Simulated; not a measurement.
# S2NaCr, a composed functional: a self-consistent calculation at fixed positions

Program: an electronic-structure code (development build), plane waves with its own PAW datasets. The cell is a crystal's, with a point defect. It was generated, and needn't be a real material.

## Input

Lengths are in Å, energies in eV and positions fractional. Keys for the starting density, mixing and convergence are left out.

```yaml
crystal:
  lattice:
    - [-0.00518, -1.736155, 2.89366]
    - [0.866614, -3.286278, -0.02788]
    - [6.945144, 0.104176, 0.051215]
  atoms:
    - { symbol: S, position: [0.988254, 0.992527, 0.007402], spin: 0.0 }
    - { symbol: Na, position: [0.502542, 0.999561, 0.500319], spin: 0.0 }
    - { symbol: S, position: [0.259691, 0.455032, 0.798766], spin: 0.0 }
    - { symbol: Cr, position: [0.763605, 0.517227, 0.220164], spin: 3.0 }
kpoints:
  mp_grid: { grid: [6, 6, 3], shift: [0, 0, 0] }
magnetization:
  spin_polarized: true
scf:
  occupations: { method: fermi_dirac }
hamiltonian:
  pseudopotentials: { kind: paw }
  xc: { preset: r2scan0, exx: 0.385 }
basis:
  ecutwfc: 500
```

## Result

- Free energy: -6677.0291 eV per cell, -1669.2573 eV per atom (its zero depends on the PAW datasets)
- Energy extrapolated to zero smearing: -6677.0282 eV per cell
- Valence electrons: 35
- k-points at the start of the run: 56
- Spin: collinear
- Total spin moment of the cell: about 3.0 μB

Electrons near each atom are the smooth valence density's integral over a sphere (radii in Å: S 1.32, Na 1.40, Cr 1.40). The spheres may overlap, only waves up to 11 Å⁻¹ are summed, and the values aren't ionic charges. The spin moments are the program's own, from other spheres that don't overlap.

| Atom | Electrons | Spin moment, μB |
|---|---|---|
| S 1 | 5.53 | -0.53 |
| Na 2 | 8.49 | 0.07 |
| S 3 | 5.34 | -0.69 |
| Cr 4 | 13.30 | 3.65 |

Long-wave Fourier components of the smooth valence density, as the integral over the cell of the density times exp(-iG·r), in electrons:

| h k l | d, Å | Re | Im |
|---|---|---|---|
| 0 0 1 | 6.673 | 0.72 | -7.82 |
| 0 0 2 | 3.337 | -2.06 | -2.54 |
| 0 1 1 | 2.928 | -4.89 | 6.75 |
| 1 0 0 | 2.912 | -3.46 | 7.03 |
| 1 1 0 | 2.894 | -6.45 | -6.26 |
| 0 1 0 | 2.846 | -2.52 | 0.56 |
| 1 0 -1 | 2.820 | -2.24 | 2.19 |
| 1 1 1 | 2.803 | -2.59 | 0.22 |
| 0 1 2 | 2.541 | 17.9 | 1.51 |
| 1 0 1 | 2.539 | 18.1 | 0.11 |
| 1 1 -1 | 2.529 | 17.3 | -1.93 |
| 0 1 -1 | 2.390 | -7.63 | -6.19 |
| 1 0 -2 | 2.368 | -8.80 | -5.45 |
| 1 1 2 | 2.356 | -6.42 | 6.51 |

This state isn't known to be the ground state. A hybrid can settle in a wrong state on a partly filled d or f shell, so these values are doubtful.
